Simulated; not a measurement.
# Cr4Eu2Ge2Ni, r2SCAN: a self-consistent calculation at fixed positions

Program: an electronic-structure code (development build), plane waves with its own PAW datasets. The cell is a known structure type with other elements put in, at an estimated volume. It was generated, and needn't be a real material.

## Input

Lengths are in Å, energies in eV and positions fractional. Keys for the starting density, mixing and convergence are left out.

```yaml
crystal:
  lattice:
    - [0.0, 4.185839, 0.0]
    - [4.185839, 0.0, 0.0]
    - [2.09292, 2.09292, -9.791711]
  atoms:
    - { symbol: Cr, position: [0.0672, 0.5672, 0.8656], spin: 3.0 }
    - { symbol: Cr, position: [0.5672, 0.0672, 0.8656], spin: -3.0 }
    - { symbol: Cr, position: [0.9328, 0.4328, 0.1344], spin: 3.0 }
    - { symbol: Cr, position: [0.4328, 0.9328, 0.1344], spin: -3.0 }
    - { symbol: Eu, position: [0.1864, 0.1864, 0.6272], spin: 7.0 }
    - { symbol: Eu, position: [0.8136, 0.8136, 0.3728], spin: -7.0 }
    - { symbol: Ge, position: [0.3383, 0.3383, 0.3234], spin: 0.0 }
    - { symbol: Ge, position: [0.6617, 0.6617, 0.6766], spin: 0.0 }
    - { symbol: Ni, position: [0.0, 0.0, 0.0], spin: 2.0 }
kpoints:
  mp_grid: { grid: [5, 5, 2], shift: [0.0, 0.0, 0.5] }
magnetization:
  spin_polarized: true
  magnetic_field: 335.18
scf:
  occupations: { method: fermi_dirac }
hamiltonian:
  pseudopotentials: { kind: paw }
  xc: r2scan
basis:
  ecutwfc: 500
```

## Result

- Free energy: -45542.5146 eV per cell, -5060.2794 eV per atom (its zero depends on the PAW datasets)
- Energy extrapolated to zero smearing: -45542.3554 eV per cell
- Valence electrons: 136
- k-points at the start of the run: 25
- Spin: collinear
- Total spin moment of the cell: about 0.2 μB

Electrons near each atom are the smooth valence density's integral over a sphere (radii in Å: Cr 1.40, Eu 1.40, Ge 1.40, Ni 1.38). The spheres may overlap, only waves up to 11 Å⁻¹ are summed, and the values aren't ionic charges. The spin moments are the program's own, from other spheres that don't overlap.

| Atom | Electrons | Spin moment, μB |
|---|---|---|
| Cr 1 | 13.18 | 3.31 |
| Cr 2 | 13.18 | -3.31 |
| Cr 3 | 13.18 | 3.33 |
| Cr 4 | 13.18 | -3.29 |
| Eu 5 | 14.89 | 6.64 |
| Eu 6 | 14.89 | -6.62 |
| Ge 7 | 13.17 | 0.04 |
| Ge 8 | 13.17 | -0.03 |
| Ni 9 | 18.08 | 0.02 |

Long-wave Fourier components of the smooth valence density, as its integral over the cell times exp(-iG·r), in electrons:

| h k l | d, Å | Re | Im |
|---|---|---|---|
| 0 0 1 | 9.792 | 18.9 | 0.00 |
| 0 0 2 | 4.896 | -4.82 | 0.00 |
| 0 1 0 | 4.093 | 12.9 | 0.01 |
| 1 0 0 | 4.093 | 12.9 | -0.01 |
| 1 0 1 | 4.093 | 12.9 | 0.01 |
| 0 1 1 | 4.093 | 12.9 | -0.01 |
| 0 1 2 | 3.524 | 15.2 | 0.00 |
| 0 1 -1 | 3.524 | 15.2 | 0.00 |
| 1 0 2 | 3.524 | 15.2 | 0.00 |
| 1 0 -1 | 3.524 | 15.2 | 0.00 |
| 0 0 3 | 3.264 | 17.2 | 0.00 |
| 1 -1 0 | 2.960 | 15.0 | 0.00 |
| 1 1 1 | 2.960 | 15.0 | 0.00 |
| 0 1 3 | 2.860 | 23.3 | 0.01 |

A later search on this cell and these settings reached a state 32 meV per atom lower, so the state above isn't the ground state.
